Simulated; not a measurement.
# Ga4Tb2, r2SCAN: a self-consistent calculation at fixed positions

Program: an electronic-structure code (development build), plane waves with its own PAW datasets. The cell is a known structure type with other elements put in, at an estimated volume. It was generated, and needn't be a real material.

## Input

Lengths are in Å, energies in eV and positions fractional. Keys for the starting density, mixing and convergence are left out.

```yaml
crystal:
  lattice:
    - [0.0, 4.33409, 0.0]
    - [7.038401, -2.167045, 0.0]
    - [0.0, 0.0, -4.486386]
  atoms:
    - { symbol: Ga, position: [0.2, 0.4, 0.5] }
    - { symbol: Ga, position: [0.8, 0.6, 0.5] }
    - { symbol: Tb, position: [0.36, 0.72, 0.0] }
    - { symbol: Tb, position: [0.64, 0.28, 0.0] }
    - { symbol: Ga, position: [0.5, 0.0, 0.5] }
    - { symbol: Ga, position: [0.0, 0.0, 0.0] }
kpoints:
  mp_grid: { grid: [4, 3, 4], shift: [0.0, 0.0, 0.0] }
magnetization:
  spin_polarized: false
scf:
  occupations: { method: methfessel_paxton, width: 0.1265 }
hamiltonian:
  pseudopotentials: { kind: paw }
  xc: r2scan
basis:
  ecutwfc: 500
```

## Result

- Free energy: -35066.0883 eV per cell, -5844.3480 eV per atom (its zero depends on the PAW datasets)
- Energy extrapolated to zero smearing: -35066.0937 eV per cell
- Valence electrons: 90
- k-points at the start of the run: 26 (the crystal's symmetry wasn't imposed)
- Spin: not polarised

Electrons near each atom are the smooth valence density's integral over a sphere (radii in Å: Ga 1.40, Tb 1.40). The spheres may overlap, only waves up to 11 Å⁻¹ are summed, and the values aren't ionic charges.

| Atom | Electrons |
|---|---|
| Ga 1 | 11.99 |
| Ga 2 | 11.99 |
| Tb 3 | 16.80 |
| Tb 4 | 16.80 |
| Ga 5 | 11.88 |
| Ga 6 | 11.89 |

Long-wave Fourier components of the smooth valence density, as the integral over the cell of the density times exp(-iG·r), in electrons:

| h k l | d, Å | Re | Im |
|---|---|---|---|
| 0 1 0 | 7.038 | -1.79 | 0.00 |
| 0 0 1 | 4.486 | 7.77 | 0.00 |
| 1 0 0 | 4.142 | -11.5 | 0.00 |
| 1 -1 0 | 4.142 | -11.5 | 0.00 |
| 0 1 1 | 3.783 | 11.5 | 0.00 |
| 0 1 -1 | 3.783 | 11.5 | 0.00 |
| 0 2 0 | 3.519 | 1.79 | 0.00 |
| 1 1 0 | 3.184 | 5.80 | 0.00 |
| 1 -2 0 | 3.184 | 5.78 | 0.00 |
| 1 0 1 | 3.043 | -2.27 | 0.00 |
| 1 0 -1 | 3.043 | -2.26 | 0.00 |
| 1 -1 1 | 3.043 | -2.25 | 0.00 |
| 1 -1 -1 | 3.043 | -2.26 | 0.00 |
| 0 2 1 | 2.769 | -25.4 | 0.00 |

This state isn't known to be the ground state. Spin polarisation was switched off, and a magnetic state may lie much lower.
